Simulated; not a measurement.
# Li4S2O8, a composed functional: a self-consistent calculation at fixed positions

Program: an electronic-structure code (development build), plane waves with its own PAW datasets. The cell is disordered. It was generated, and needn't be a real material.

## Input

Lengths are in Å, energies in eV and positions fractional. Keys for the starting density, mixing and convergence are left out.

```yaml
crystal:
  lattice:
    - [5.342702, -0.153642, 0.148902]
    - [-0.188594, 5.507775, -0.019342]
    - [-0.491947, -1.230572, 4.821169]
  atoms:
    - { symbol: Li, position: [0.57003, 0.251755, 0.707984] }
    - { symbol: Li, position: [0.239666, 0.952055, 0.266277] }
    - { symbol: Li, position: [0.126008, 0.610317, 0.756828] }
    - { symbol: Li, position: [0.045097, 0.250666, 0.007469] }
    - { symbol: S, position: [0.419518, 0.553442, 0.135323] }
    - { symbol: S, position: [0.772539, 0.848807, 0.529706] }
    - { symbol: O, position: [0.709603, 0.05118, 0.236732] }
    - { symbol: O, position: [0.30098, 0.36525, 0.41118] }
    - { symbol: O, position: [0.030442, 0.612575, 0.325128] }
    - { symbol: O, position: [0.852526, 0.871686, 0.946496] }
    - { symbol: O, position: [0.242471, 0.985305, 0.710789] }
    - { symbol: O, position: [0.794565, 0.378024, 0.398452] }
    - { symbol: O, position: [0.774368, 0.522705, 0.074116] }
    - { symbol: O, position: [0.012228, 0.206636, 0.553078] }
kpoints:
  mp_grid: { grid: [4, 4, 4], shift: [0.0, 0.5, 0.5] }
magnetization:
  spin_polarized: false
scf:
  occupations: { method: fermi_dirac, width: 0.1077 }
  lower_state_search: "off"
hamiltonian:
  pseudopotentials: { kind: paw }
  xc: { exchange: b88, correlation: none }
basis:
  ecutwfc: 420
```

## Result

- Free energy: -7055.4959 eV per cell, -503.9640 eV per atom (its zero depends on the PAW datasets)
- Energy extrapolated to zero smearing: -7055.3775 eV per cell
- Valence electrons: 72
- k-points at the start of the run: 32
- Spin: not polarised

Electrons near each atom are the smooth valence density's integral over a sphere (radii in Å: Li 1.40, S 1.32, O 0.95). The spheres may overlap, only waves up to 11 Å⁻¹ are summed, and the values aren't ionic charges.

| Atom | Electrons |
|---|---|
| Li 1 | 2.86 |
| Li 2 | 2.90 |
| Li 3 | 2.97 |
| Li 4 | 3.07 |
| S 5 | 5.26 |
| S 6 | 5.03 |
| O 7 | 5.40 |
| O 8 | 5.44 |
| O 9 | 5.43 |
| O 10 | 5.42 |
| O 11 | 5.43 |
| O 12 | 5.39 |
| O 13 | 5.48 |
| O 14 | 5.39 |

Long-wave Fourier components of the smooth valence density, as the integral over the cell of the density times exp(-iG·r), in electrons:

| h k l | d, Å | Re | Im |
|---|---|---|---|
| 0 1 0 | 5.324 | -2.26 | -3.53 |
| 1 0 0 | 5.318 | 12.0 | 6.29 |
| 0 0 1 | 4.830 | -7.01 | -9.73 |
| 0 1 -1 | 4.130 | 0.48 | -1.46 |
| 1 -1 0 | 3.926 | 2.25 | -1.08 |
| 1 0 -1 | 3.732 | -9.67 | 4.46 |
| 1 1 0 | 3.618 | -1.66 | 1.74 |
| 1 0 1 | 3.437 | 3.71 | 6.81 |
| 1 1 -1 | 3.274 | -2.82 | -0.16 |
| 1 -1 1 | 3.250 | 6.94 | 2.52 |
| 0 1 1 | 3.200 | -0.59 | 17.6 |
| 1 -1 -1 | 2.877 | 0.38 | -6.47 |
| 0 2 0 | 2.662 | 6.80 | 3.22 |
| 2 0 0 | 2.659 | -11.2 | 3.15 |

This state isn't known to be the ground state.
